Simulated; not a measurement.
# C2H4Cl2F2, PBE: a self-consistent calculation at fixed positions

Program: an electronic-structure code (development build), plane waves with its own PAW datasets. The cell is strained, with displaced atoms. It was generated, and needn't be a real material.

## Input

Lengths are in Å, energies in eV and positions fractional. Keys for the starting density, mixing and convergence are left out.

```yaml
crystal:
  lattice:
    - [6.79346, 0.054535, 0.093504]
    - [0.033423, 4.108956, 0.07438]
    - [-1.508619, 0.072888, 4.809389]
  atoms:
    - { symbol: C, position: [0.202287, 0.839324, 0.360034] }
    - { symbol: C, position: [0.804826, 0.345582, 0.65478] }
    - { symbol: H, position: [0.168641, 0.624765, 0.298307] }
    - { symbol: H, position: [0.836263, 0.098116, 0.707434] }
    - { symbol: H, position: [0.260043, 0.878995, 0.577459] }
    - { symbol: H, position: [0.747143, 0.371006, 0.414171] }
    - { symbol: Cl, position: [0.361567, 0.991447, 0.164021] }
    - { symbol: Cl, position: [0.626402, 0.505622, 0.821127] }
    - { symbol: F, position: [0.017576, 0.026326, 0.251043] }
    - { symbol: F, position: [0.986757, 0.553189, 0.732791] }
kpoints:
  mp_grid: { grid: [3, 5, 4], shift: [0.5, 0.5, 0.0] }
magnetization:
  spin_polarized: false
scf:
  occupations: { method: fermi_dirac }
  lower_state_search: "off"
hamiltonian:
  pseudopotentials: { kind: paw }
  xc: pbe
basis:
  ecutwfc: 420
```

## Result

- Free energy: -4340.7656 eV per cell, -434.0766 eV per atom (its zero depends on the PAW datasets)
- Energy extrapolated to zero smearing: -4340.7656 eV per cell
- Valence electrons: 40
- k-points at the start of the run: 31
- Spin: not polarised

Electrons near each atom are the smooth valence density's integral over a sphere (radii in Å: C 1.06, H 0.66, Cl 1.28, F 0.96). The spheres may overlap, only waves up to 11 Å⁻¹ are summed, and the values aren't ionic charges.

| Atom | Electrons |
|---|---|
| C 1 | 4.76 |
| C 2 | 4.40 |
| H 3 | 1.08 |
| H 4 | 0.93 |
| H 5 | 0.90 |
| H 6 | 0.79 |
| Cl 7 | 6.36 |
| Cl 8 | 6.32 |
| F 9 | 6.78 |
| F 10 | 6.72 |

Long-wave Fourier components of the smooth valence density, as its integral over the cell times exp(-iG·r), in electrons:

| h k l | d, Å | Re | Im |
|---|---|---|---|
| 1 0 0 | 6.508 | 8.13 | -0.55 |
| 0 0 1 | 4.827 | -1.30 | 0.29 |
| 1 0 -1 | 4.551 | 7.73 | 0.04 |
| 0 1 0 | 4.107 | 0.27 | 1.57 |
| 1 1 0 | 3.514 | 6.06 | -9.21 |
| 1 0 1 | 3.435 | -14.9 | -0.34 |
| 1 -1 0 | 3.433 | -5.15 | -10.3 |
| 2 0 0 | 3.254 | 4.45 | -0.13 |
| 0 1 1 | 3.184 | 1.62 | -18.1 |
| 2 0 -1 | 3.149 | 1.40 | -0.41 |
| 0 1 -1 | 3.075 | -0.04 | 17.1 |
| 1 -1 -1 | 3.072 | 2.47 | 5.81 |
| 1 1 -1 | 3.026 | -1.17 | 5.89 |
| 1 1 1 | 2.687 | -3.87 | -7.14 |

This state isn't known to be the ground state.
